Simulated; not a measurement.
# Rb2CaH4Li3GdBi2, r2SCAN: a self-consistent calculation at fixed positions

Program: an electronic-structure code (development build), plane waves with its own PAW datasets. The cell is a stack of two films. It was generated, and needn't be a real material.

## Input

Lengths are in Å, energies in eV and positions fractional. Keys for the starting density, mixing and convergence are left out.

```yaml
crystal:
  lattice:
    - [7.778472, 0.052542, -0.01507]
    - [-0.664352, -4.508898, -0.020252]
    - [-0.01834, 0.045035, 9.393818]
  atoms:
    - { symbol: Rb, position: [0.68113, 0.716407, 0.036561] }
    - { symbol: Rb, position: [0.377586, 0.072184, 0.361048] }
    - { symbol: Ca, position: [0.036588, 0.392024, 0.197774] }
    - { symbol: H, position: [0.309715, 0.517949, 0.137793] }
    - { symbol: H, position: [0.756578, 0.253965, 0.267412] }
    - { symbol: H, position: [0.123709, 0.435077, 0.431573] }
    - { symbol: H, position: [0.031981, 0.865175, 0.194656] }
    - { symbol: Li, position: [0.268787, 0.700285, 0.725047] }
    - { symbol: Li, position: [0.974736, 0.191148, 0.862617] }
    - { symbol: Li, position: [0.12302, 0.19116, 0.588434] }
    - { symbol: Gd, position: [0.621353, 0.202461, 0.594902] }
    - { symbol: Bi, position: [0.866456, 0.689033, 0.725596] }
    - { symbol: Bi, position: [0.361692, 0.193609, 0.873387] }
kpoints:
  mp_grid: { grid: [3, 4, 2], shift: [0.0, 0.0, 0.5] }
magnetization:
  spin_polarized: false
scf:
  occupations: { method: fermi_dirac }
  lower_state_search: standard
hamiltonian:
  pseudopotentials: { kind: paw }
  xc: r2scan
basis:
  ecutwfc: 500
```

## Result

- Free energy: -43219.1780 eV per cell, -3324.5522 eV per atom (its zero depends on the PAW datasets)
- Energy extrapolated to zero smearing: -43219.0945 eV per cell
- Valence electrons: 89
- k-points at the start of the run: 12
- Spin: not polarised

Electrons near each atom are the smooth valence density's integral over a sphere (radii in Å: Rb 1.40, Ca 1.40, H 0.66, Li 1.40, Gd 1.40, Bi 1.40). The spheres may overlap, only waves up to 11 Å⁻¹ are summed, and the values aren't ionic charges.

| Atom | Electrons |
|---|---|
| Rb 1 | 7.49 |
| Rb 2 | 7.49 |
| Ca 3 | 8.40 |
| H 4 | 0.62 |
| H 5 | 0.61 |
| H 6 | 0.64 |
| H 7 | 0.65 |
| Li 8 | 2.64 |
| Li 9 | 2.65 |
| Li 10 | 2.57 |
| Gd 11 | 15.84 |
| Bi 12 | 13.05 |
| Bi 13 | 12.89 |

Long-wave Fourier components of the smooth valence density, as its integral over the cell times exp(-iG·r), in electrons:

| h k l | d, Å | Re | Im |
|---|---|---|---|
| 0 0 1 | 9.393 | -1.50 | 19.7 |
| 1 0 0 | 7.688 | -5.88 | 5.57 |
| 1 0 -1 | 5.965 | 13.9 | -0.99 |
| 1 0 1 | 5.934 | -5.13 | -11.4 |
| 0 0 2 | 4.697 | -10.6 | -7.38 |
| 0 1 0 | 4.504 | 1.84 | -16.8 |
| 1 -1 0 | 4.174 | -2.23 | -19.0 |
| 0 1 -1 | 4.077 | -5.66 | 5.33 |
| 0 1 1 | 4.046 | -5.83 | 11.8 |
| 1 0 -2 | 4.017 | -36.7 | 8.53 |
| 1 0 2 | 3.999 | 4.23 | -3.09 |
| 2 0 0 | 3.844 | -0.42 | 4.01 |
| 1 -1 1 | 3.823 | 33.9 | 12.1 |
| 1 -1 -1 | 3.806 | -0.81 | 0.70 |

This state isn't known to be the ground state.
